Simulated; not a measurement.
# Ge4Ti4Yb2, PBE: a self-consistent calculation at fixed positions

Program: an electronic-structure code (development build), plane waves with its own PAW datasets. The cell is a known structure type with other elements put in, at an estimated volume. It was generated, and needn't be a real material.

## Input

Lengths are in Å, energies in eV and positions fractional. Keys for the starting density, mixing and convergence are left out.

```yaml
crystal:
  lattice:
    - [4.19856529, 4.19856529, 0.0]
    - [-4.19856529, 4.19856529, 0.0]
    - [2.09928265, 2.09928265, -4.87634959]
  atoms:
    - { symbol: Ge, position: [0.375, 0.0, 0.25] }
    - { symbol: Ge, position: [0.875, 0.5, 0.25] }
    - { symbol: Ge, position: [0.125, 0.5, 0.75] }
    - { symbol: Ge, position: [0.625, 0.0, 0.75] }
    - { symbol: Ti, position: [0.0, 0.75, 0.5] }
    - { symbol: Ti, position: [0.5, 0.25, 0.5] }
    - { symbol: Ti, position: [0.0, 0.25, 0.5] }
    - { symbol: Ti, position: [0.5, 0.75, 0.5] }
    - { symbol: Yb, position: [0.0, 0.0, 0.0] }
    - { symbol: Yb, position: [0.5, 0.5, 0.0] }
kpoints:
  mp_grid: { grid: [4, 3, 4], shift: [0.0, 0.5, 0.5] }
magnetization:
  spin_polarized: true
scf:
  occupations: { method: methfessel_paxton, width: 0.0201 }
hamiltonian:
  pseudopotentials: { kind: paw }
  xc: pbe
basis:
  ecutwfc: 420
```

## Result

- Free energy: -54770.9380 eV per cell, -5477.0938 eV per atom (its zero depends on the PAW datasets)
- Energy extrapolated to zero smearing: -54770.9382 eV per cell
- Valence electrons: 152
- k-points at the start of the run: 12
- Spin: collinear, with every site's spin moment under 0.01 μB

Electrons near each atom are the smooth valence density's integral over a sphere (radii in Å: Ge 1.40, Ti 1.40, Yb 1.40). The spheres may overlap, only waves up to 11 Å⁻¹ are summed, and the values aren't ionic charges.

| Atom | Electrons |
|---|---|
| Ge 1 | 13.59 |
| Ge 2 | 13.59 |
| Ge 3 | 13.59 |
| Ge 4 | 13.59 |
| Ti 5 | 11.36 |
| Ti 6 | 11.36 |
| Ti 7 | 11.36 |
| Ti 8 | 11.36 |
| Yb 9 | 22.12 |
| Yb 10 | 22.12 |

Long-wave Fourier components of the smooth valence density, as its integral over the cell times exp(-iG·r), in electrons:

| h k l | d, Å | Re | Im |
|---|---|---|---|
| 0 0 1 | 4.876 | 1.43 | 0.00 |
| 1 1 0 | 3.856 | 6.19 | 0.00 |
| 1 1 1 | 3.856 | 6.19 | 0.00 |
| 1 -1 0 | 3.856 | 6.19 | 0.00 |
| 1 -1 1 | 3.856 | 6.19 | 0.00 |
| 2 0 1 | 2.969 | 42.5 | 0.00 |
| 0 2 0 | 2.969 | 42.5 | 0.00 |
| 1 1 2 | 2.570 | 54.7 | 0.00 |
| 1 1 -1 | 2.570 | 54.7 | 0.00 |
| 1 -1 2 | 2.570 | 54.7 | 0.00 |
| 1 -1 -1 | 2.570 | 54.7 | 0.00 |
| 2 0 0 | 2.536 | 54.5 | 0.00 |
| 2 0 2 | 2.536 | 54.5 | 0.00 |
| 0 2 1 | 2.536 | 54.5 | 0.00 |

This state isn't known to be the ground state.
